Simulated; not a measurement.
# V4Cl4O4, PBE +U: a self-consistent calculation at fixed positions

Program: an electronic-structure code (development build), plane waves with its own PAW datasets. The cell matches entry 2106692 of the Crystallography Open Database, at 0.993 times its volume per atom.

## Input

Lengths are in Å, energies in eV and positions fractional. Keys for the starting density, mixing and convergence are left out.

```yaml
crystal:
  lattice:
    - [3.77140738, 0.0, 0.0]
    - [0.0, 6.58499702, 0.0]
    - [0.0, 0.0, 7.89201915]
  atoms:
    - { symbol: V, position: [0.0, 0.25, 0.1148], spin: 2.0 }
    - { symbol: V, position: [0.0, 0.75, 0.1148], spin: -2.0 }
    - { symbol: V, position: [0.5, 0.0, 0.8852], spin: 2.0 }
    - { symbol: V, position: [0.5, 0.5, 0.8852], spin: -2.0 }
    - { symbol: Cl, position: [0.0, 0.0, 0.3279] }
    - { symbol: Cl, position: [0.0, 0.5, 0.3279] }
    - { symbol: Cl, position: [0.5, 0.25, 0.6721] }
    - { symbol: Cl, position: [0.5, 0.75, 0.6721] }
    - { symbol: O, position: [0.0, 0.0, 0.9542] }
    - { symbol: O, position: [0.0, 0.5, 0.9542] }
    - { symbol: O, position: [0.5, 0.25, 0.0458] }
    - { symbol: O, position: [0.5, 0.75, 0.0458] }
kpoints:
  mp_grid: { grid: [5, 3, 3], shift: [0.0, 0.0, 0.5] }
magnetization:
  spin_polarized: true
scf:
  occupations: { method: fermi_dirac }
hamiltonian:
  pseudopotentials: { kind: paw }
  xc: pbe
  hubbard:
    projectors: all-electron-ortho-atomic
    sites: [{ species: V, l: d, u: 6.14, j: 0.59 }]
basis:
  ecutwfc: 420
```

## Result

- Free energy: -18237.1704 eV per cell, -1519.7642 eV per atom (its zero depends on the PAW datasets)
- Energy extrapolated to zero smearing: -18237.1704 eV per cell
- Valence electrons: 104
- k-points at the start of the run: 15
- Spin: collinear
- Total spin moment of the cell: about 0.0 μB

Electrons near each atom are the smooth valence density's integral over a sphere (radii in Å: V 1.40, Cl 1.28, O 0.95). The spheres may overlap, only waves up to 11 Å⁻¹ are summed, and the values aren't ionic charges. The spin moments are the program's own, from other spheres that don't overlap.

| Atom | Electrons | Spin moment, μB |
|---|---|---|
| V 1 | 12.54 | 1.50 |
| V 2 | 12.54 | -1.50 |
| V 3 | 12.54 | 1.50 |
| V 4 | 12.54 | -1.50 |
| Cl 5 | 6.32 | 0.00 |
| Cl 6 | 6.32 | 0.00 |
| Cl 7 | 6.32 | 0.00 |
| Cl 8 | 6.32 | 0.00 |
| O 9 | 5.83 | 0.01 |
| O 10 | 5.83 | -0.01 |
| O 11 | 5.83 | 0.01 |
| O 12 | 5.83 | -0.01 |

Long-wave Fourier components of the smooth valence density, as its integral over the cell times exp(-iG·r), in electrons:

| h k l | d, Å | Re | Im |
|---|---|---|---|
| 0 0 1 | 7.892 | 45.9 | 0.00 |
| 0 0 2 | 3.946 | 11.6 | 0.00 |
| 1 0 1 | 3.403 | 0.00 | -32.5 |
| 1 0 -1 | 3.403 | 0.00 | 32.5 |
| 0 2 1 | 3.039 | 0.00 | 14.0 |
| 0 2 -1 | 3.039 | 0.00 | -14.0 |
| 1 0 2 | 2.726 | 0.00 | -11.4 |
| 1 0 -2 | 2.726 | 0.00 | 11.4 |
| 0 0 3 | 2.631 | 5.39 | 0.00 |
| 0 2 2 | 2.528 | 0.00 | 45.8 |
| 0 2 -2 | 2.528 | 0.00 | -45.8 |
| 1 2 0 | 2.480 | -2.55 | 0.00 |
| 1 -2 0 | 2.480 | -2.55 | 0.00 |
| 1 2 1 | 2.366 | -10.2 | 0.00 |

This state isn't known to be the ground state.
